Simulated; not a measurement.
# Se2PK, PBE: a self-consistent calculation at fixed positions

Program: an electronic-structure code (development build), plane waves with its own PAW datasets. The cell is a known structure type with other elements put in, then strained and with its atoms displaced. It was generated, and needn't be a real material.

## Input

Lengths are in Å, energies in eV and positions fractional. Keys for the starting density, mixing and convergence are left out.

```yaml
crystal:
  lattice:
    - [-0.025595, 3.861849, -0.0631]
    - [3.330879, -1.953093, 0.015918]
    - [-1.082138, 2.061014, -7.629585]
  atoms:
    - { symbol: Se, position: [0.79984, 0.789311, 0.182983] }
    - { symbol: Se, position: [0.239523, 0.250106, 0.816181] }
    - { symbol: P, position: [0.510077, 0.042475, 0.003757] }
    - { symbol: K, position: [0.024253, 0.466528, 0.522645] }
kpoints:
  mp_grid: { grid: [6, 6, 3], shift: [0.0, 0.5, 0.0] }
magnetization:
  spin_polarized: false
scf:
  occupations: { method: fermi_dirac }
  lower_state_search: "off"
hamiltonian:
  pseudopotentials: { kind: paw }
  xc: pbe
basis:
  ecutwfc: 420
```

## Result

- Free energy: -13232.9595 eV per cell, -3308.2399 eV per atom (its zero depends on the PAW datasets)
- Energy extrapolated to zero smearing: -13232.9585 eV per cell
- Valence electrons: 46
- k-points at the start of the run: 54
- Spin: not polarised

Electrons near each atom are the smooth valence density's integral over a sphere (radii in Å: Se 1.40, P 1.39, K 1.40). The spheres may overlap, only waves up to 11 Å⁻¹ are summed, and the values aren't ionic charges.

| Atom | Electrons |
|---|---|
| Se 1 | 14.99 |
| Se 2 | 15.03 |
| P 3 | 4.23 |
| K 4 | 7.89 |

Long-wave Fourier components of the smooth valence density, as its integral over the cell times exp(-iG·r), in electrons:

| h k l | d, Å | Re | Im |
|---|---|---|---|
| 0 0 1 | 7.600 | 8.51 | 1.08 |
| 0 0 2 | 3.800 | -8.52 | -1.87 |
| 1 -1 1 | 3.332 | 10.8 | -2.96 |
| 0 1 0 | 3.288 | -0.62 | -1.99 |
| 1 0 0 | 3.267 | 7.67 | -1.23 |
| 1 0 1 | 3.213 | 15.0 | -0.95 |
| 1 -1 0 | 3.200 | 15.8 | 1.52 |
| 0 1 -1 | 3.177 | -12.4 | 3.84 |
| 1 -1 2 | 2.922 | -20.9 | 2.70 |
| 0 1 1 | 2.880 | 26.4 | -2.53 |
| 1 0 -1 | 2.827 | -23.3 | 2.30 |
| 1 0 2 | 2.725 | 15.0 | -3.23 |
| 1 -1 -1 | 2.674 | 12.5 | -1.29 |
| 0 1 -2 | 2.670 | -19.0 | -0.29 |

This state isn't known to be the ground state.
